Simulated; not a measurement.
# Rb2Na2S2, a composed functional: a self-consistent calculation at fixed positions

Program: an electronic-structure code (development build), plane waves with its own PAW datasets. The cell is strained, with displaced atoms. It was generated, and needn't be a real material.

## Input

Lengths are in Å, energies in eV and positions fractional. Keys for the starting density, mixing and convergence are left out.

```yaml
crystal:
  lattice:
    - [4.833094, -0.076327, -0.013913]
    - [-0.076327, 4.641828, 0.036963]
    - [-0.022395, 0.059498, 7.683093]
  atoms:
    - { symbol: Rb, position: [0.005379, 0.497987, 0.678087] }
    - { symbol: Rb, position: [0.559713, 0.977394, 0.3725] }
    - { symbol: Na, position: [0.987603, 0.970557, 3.6e-05] }
    - { symbol: Na, position: [0.462045, 0.467513, 0.980611] }
    - { symbol: S, position: [0.012686, 0.506283, 0.213745] }
    - { symbol: S, position: [0.484985, 0.994399, 0.809089] }
kpoints:
  mp_grid: { grid: [4, 4, 3], shift: [0.0, 0.0, 0.0] }
magnetization:
  spin_polarized: false
scf:
  occupations: { method: fermi_dirac, width: 0.0653 }
  lower_state_search: "off"
hamiltonian:
  pseudopotentials: { kind: paw }
  xc: { exchange: { rpw86: 0.49, slater: 0.51 }, correlation: lda }
basis:
  ecutwfc: 420
```

## Result

- Free energy: -11294.2581 eV per cell, -1882.3763 eV per atom (its zero depends on the PAW datasets)
- Energy extrapolated to zero smearing: -11294.2581 eV per cell
- Valence electrons: 48
- k-points at the start of the run: 26
- Spin: not polarised

Electrons near each atom are the smooth valence density's integral over a sphere (radii in Å: Rb 1.40, Na 1.40, S 1.32). The spheres may overlap, only waves up to 11 Å⁻¹ are summed, and the values aren't ionic charges.

| Atom | Electrons |
|---|---|
| Rb 1 | 7.46 |
| Rb 2 | 7.45 |
| Na 3 | 8.35 |
| Na 4 | 8.38 |
| S 5 | 5.25 |
| S 6 | 5.31 |

Long-wave Fourier components of the smooth valence density, as the integral over the cell of the density times exp(-iG·r), in electrons:

| h k l | d, Å | Re | Im |
|---|---|---|---|
| 0 0 1 | 7.682 | 11.3 | 2.11 |
| 1 0 0 | 4.831 | 0.62 | 0.06 |
| 0 1 0 | 4.640 | -0.01 | 1.00 |
| 1 0 -1 | 4.100 | -1.03 | -2.89 |
| 1 0 1 | 4.080 | 2.81 | -2.58 |
| 0 1 1 | 3.999 | 0.06 | -2.70 |
| 0 1 -1 | 3.944 | -1.62 | 1.61 |
| 0 0 2 | 3.841 | 4.41 | 3.84 |
| 1 -1 0 | 3.401 | -1.74 | 2.03 |
| 1 1 0 | 3.294 | -2.56 | 5.89 |
| 1 -1 -1 | 3.128 | 14.7 | -1.84 |
| 1 -1 1 | 3.093 | 17.9 | -2.40 |
| 1 1 1 | 3.035 | 16.6 | 3.78 |
| 1 1 -1 | 3.019 | 14.7 | 3.84 |

This state isn't known to be the ground state.
